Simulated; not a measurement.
# Sr2Mo2Te8, r2SCAN: a self-consistent calculation at fixed positions

Program: an electronic-structure code (development build), plane waves with its own PAW datasets. The cell is a known structure type with other elements put in, at an estimated volume. It was generated, and needn't be a real material.

## Input

Lengths are in Å, energies in eV and positions fractional. Keys for the starting density, mixing and convergence are left out.

```yaml
crystal:
  lattice:
    - [0.0, 7.124959, 0.0]
    - [7.124959, 0.0, 0.0]
    - [3.56248, 3.56248, -7.945565]
  atoms:
    - { symbol: Sr, position: [0.875, 0.625, 0.75] }
    - { symbol: Sr, position: [0.125, 0.375, 0.25] }
    - { symbol: Mo, position: [0.375, 0.125, 0.75] }
    - { symbol: Mo, position: [0.625, 0.875, 0.25] }
    - { symbol: Te, position: [0.1579, 0.2806, 0.9134] }
    - { symbol: Te, position: [0.7806, 0.9287, 0.4134] }
    - { symbol: Te, position: [0.4287, 0.806, 0.9134] }
    - { symbol: Te, position: [0.306, 0.6579, 0.4134] }
    - { symbol: Te, position: [0.8421, 0.7194, 0.0866] }
    - { symbol: Te, position: [0.2194, 0.0713, 0.5866] }
    - { symbol: Te, position: [0.5713, 0.194, 0.0866] }
    - { symbol: Te, position: [0.694, 0.3421, 0.5866] }
kpoints:
  mp_grid: { grid: [3, 3, 3], shift: [0.0, 0.0, 0.0] }
magnetization:
  spin_polarized: false
scf:
  occupations: { method: fermi_dirac, width: 0.01 }
  lower_state_search: "off"
hamiltonian:
  pseudopotentials: { kind: paw }
  xc: r2scan
basis:
  ecutwfc: 500
```

## Result

- Free energy: -73006.4849 eV per cell, -6083.8737 eV per atom (its zero depends on the PAW datasets)
- Energy extrapolated to zero smearing: -73006.4846 eV per cell
- Valence electrons: 176
- k-points at the start of the run: 6
- Spin: not polarised

Electrons near each atom are the smooth valence density's integral over a sphere (radii in Å: Sr 1.40, Mo 1.40, Te 1.40). The spheres may overlap, only waves up to 11 Å⁻¹ are summed, and the values aren't ionic charges.

| Atom | Electrons |
|---|---|
| Sr 1 | 7.96 |
| Sr 2 | 7.96 |
| Mo 3 | 13.38 |
| Mo 4 | 13.38 |
| Te 5 | 14.34 |
| Te 6 | 14.34 |
| Te 7 | 14.34 |
| Te 8 | 14.34 |
| Te 9 | 14.34 |
| Te 10 | 14.34 |
| Te 11 | 14.34 |
| Te 12 | 14.34 |

Long-wave Fourier components of the smooth valence density, as its integral over the cell times exp(-iG·r), in electrons:

| h k l | d, Å | Re | Im |
|---|---|---|---|
| 0 1 0 | 6.501 | 20.2 | 0.00 |
| 1 0 0 | 6.501 | -20.2 | 0.00 |
| 0 1 1 | 6.501 | 20.2 | 0.00 |
| 1 0 1 | 6.501 | 20.2 | 0.00 |
| 1 1 0 | 4.255 | -35.5 | 0.00 |
| 1 -1 1 | 4.255 | 35.5 | 0.00 |
| 1 -1 -1 | 4.255 | -35.5 | 0.00 |
| 1 1 2 | 4.255 | 35.5 | 0.00 |
| 0 1 -1 | 4.251 | -25.8 | 0.00 |
| 1 0 -1 | 4.251 | -25.8 | 0.00 |
| 0 1 2 | 4.251 | -25.8 | 0.00 |
| 1 0 2 | 4.251 | 25.8 | 0.00 |
| 0 0 2 | 3.973 | 11.4 | 0.00 |
| 0 2 1 | 3.562 | -19.1 | 0.00 |

This state isn't known to be the ground state.
